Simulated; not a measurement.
# EuRh3Si, r2SCAN: a self-consistent calculation at fixed positions

Program: an electronic-structure code (development build), plane waves with its own PAW datasets. The cell is a known structure type with other elements put in, at an estimated volume. It was generated, and needn't be a real material.

## Input

Lengths are in Å, energies in eV and positions fractional. Keys for the starting density, mixing and convergence are left out.

```yaml
crystal:
  lattice:
    - [4.414069, 0.0, 0.0]
    - [0.0, 4.414069, 0.0]
    - [0.0, 0.0, 4.414069]
  atoms:
    - { symbol: Eu, position: [0.0, 0.0, 0.0] }
    - { symbol: Rh, position: [0.0, 0.5, 0.5] }
    - { symbol: Rh, position: [0.5, 0.0, 0.5] }
    - { symbol: Rh, position: [0.5, 0.5, 0.0] }
    - { symbol: Si, position: [0.5, 0.5, 0.5] }
kpoints:
  mp_grid: { grid: [4, 4, 4], shift: [0.0, 0.0, 0.0] }
magnetization:
  spin_polarized: false
scf:
  occupations: { method: fermi_dirac }
  lower_state_search: standard
hamiltonian:
  pseudopotentials: { kind: paw }
  xc: r2scan
basis:
  ecutwfc: 500
```

## Result

- Free energy: -28660.7539 eV per cell, -5732.1508 eV per atom (its zero depends on the PAW datasets)
- Energy extrapolated to zero smearing: -28660.7096 eV per cell
- Valence electrons: 72
- k-points at the start of the run: 36 (the crystal's symmetry wasn't imposed)
- Spin: not polarised

Electrons near each atom are the smooth valence density's integral over a sphere (radii in Å: Eu 1.40, Rh 1.40, Si 1.40). The spheres may overlap, only waves up to 11 Å⁻¹ are summed, and the values aren't ionic charges.

| Atom | Electrons |
|---|---|
| Eu 1 | 14.65 |
| Rh 2 | 16.51 |
| Rh 3 | 16.51 |
| Rh 4 | 16.51 |
| Si 5 | 5.09 |

Long-wave Fourier components of the smooth valence density, as its integral over the cell times exp(-iG·r), in electrons:

| h k l | d, Å | Re | Im |
|---|---|---|---|
| 0 0 1 | 4.414 | -3.32 | 0.00 |
| 0 1 0 | 4.414 | -3.32 | 0.00 |
| 1 0 0 | 4.414 | -3.32 | 0.00 |
| 0 1 1 | 3.121 | -0.05 | 0.00 |
| 0 1 -1 | 3.121 | -0.05 | 0.00 |
| 1 0 1 | 3.121 | -0.05 | 0.00 |
| 1 0 -1 | 3.121 | -0.05 | 0.00 |
| 1 1 0 | 3.121 | -0.05 | 0.00 |
| 1 -1 0 | 3.121 | -0.05 | 0.00 |
| 1 1 1 | 2.549 | 35.0 | 0.00 |
| 1 1 -1 | 2.549 | 35.0 | 0.00 |
| 1 -1 1 | 2.549 | 35.0 | 0.00 |
| 1 -1 -1 | 2.549 | 35.0 | 0.00 |
| 0 0 2 | 2.207 | 30.1 | 0.00 |

This state isn't known to be the ground state.
